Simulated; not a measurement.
# Si2Co2DyHg2S2, PBE: a self-consistent calculation at fixed positions

Program: an electronic-structure code (development build), plane waves with its own PAW datasets. The cell is a stack of two films. It was generated, and needn't be a real material.

## Input

Lengths are in Å, energies in eV and positions fractional. Keys for the starting density, mixing and convergence are left out.

```yaml
crystal:
  lattice:
    - [3.868681, -0.028375, -0.110713]
    - [0.969783, -4.690773, 0.119918]
    - [-0.277219, -0.307415, 9.732425]
  atoms:
    - { symbol: Si, position: [0.206022, 0.208814, 0.045283] }
    - { symbol: Si, position: [0.866017, 0.910194, 0.347281] }
    - { symbol: Co, position: [0.275731, 0.125589, 0.299342] }
    - { symbol: Co, position: [0.831587, 0.984903, 0.098334] }
    - { symbol: Dy, position: [0.572224, 0.564194, 0.199471] }
    - { symbol: Hg, position: [0.596535, 0.105199, 0.624815] }
    - { symbol: Hg, position: [0.173117, 0.574552, 0.890507] }
    - { symbol: S, position: [0.149456, 0.094736, 0.494224] }
    - { symbol: S, position: [0.592989, 0.61388, 0.756802] }
kpoints:
  mp_grid: { grid: [5, 4, 2], shift: [0.5, 0.0, 0.5] }
magnetization:
  spin_polarized: false
scf:
  occupations: { method: fermi_dirac }
  lower_state_search: "off"
hamiltonian:
  pseudopotentials: { kind: paw }
  xc: pbe
basis:
  ecutwfc: 420
```

## Result

- Free energy: -51553.2368 eV per cell, -5728.1374 eV per atom (its zero depends on the PAW datasets)
- Energy extrapolated to zero smearing: -51552.8130 eV per cell
- Valence electrons: 114
- k-points at the start of the run: 20
- Spin: not polarised

Electrons near each atom are the smooth valence density's integral over a sphere (radii in Å: Si 1.40, Co 1.39, Dy 1.40, Hg 1.40, S 1.32). The spheres may overlap, only waves up to 11 Å⁻¹ are summed, and the values aren't ionic charges.

| Atom | Electrons |
|---|---|
| Si 1 | 3.98 |
| Si 2 | 3.97 |
| Co 3 | 17.45 |
| Co 4 | 16.95 |
| Dy 5 | 18.07 |
| Hg 6 | 18.86 |
| Hg 7 | 19.01 |
| S 8 | 6.18 |
| S 9 | 5.56 |

Long-wave Fourier components of the smooth valence density, as its integral over the cell times exp(-iG·r), in electrons:

| h k l | d, Å | Re | Im |
|---|---|---|---|
| 0 0 1 | 9.706 | 11.6 | -16.3 |
| 0 0 2 | 4.853 | -16.0 | -13.8 |
| 0 1 0 | 4.676 | 11.8 | -6.10 |
| 0 1 1 | 4.322 | -22.5 | 8.40 |
| 0 1 -1 | 4.112 | -15.3 | 27.2 |
| 1 0 0 | 3.776 | -12.9 | -1.08 |
| 1 0 -1 | 3.604 | 12.5 | -1.33 |
| 0 1 2 | 3.480 | 3.23 | -22.2 |
| 1 0 1 | 3.440 | 13.7 | 3.49 |
| 1 1 0 | 3.300 | -0.82 | 15.0 |
| 0 1 -2 | 3.265 | 14.7 | 20.8 |
| 0 0 3 | 3.235 | -2.11 | 19.6 |
| 1 1 -1 | 3.139 | 34.8 | 14.6 |
| 1 1 1 | 3.110 | -11.4 | 8.46 |

This state isn't known to be the ground state.
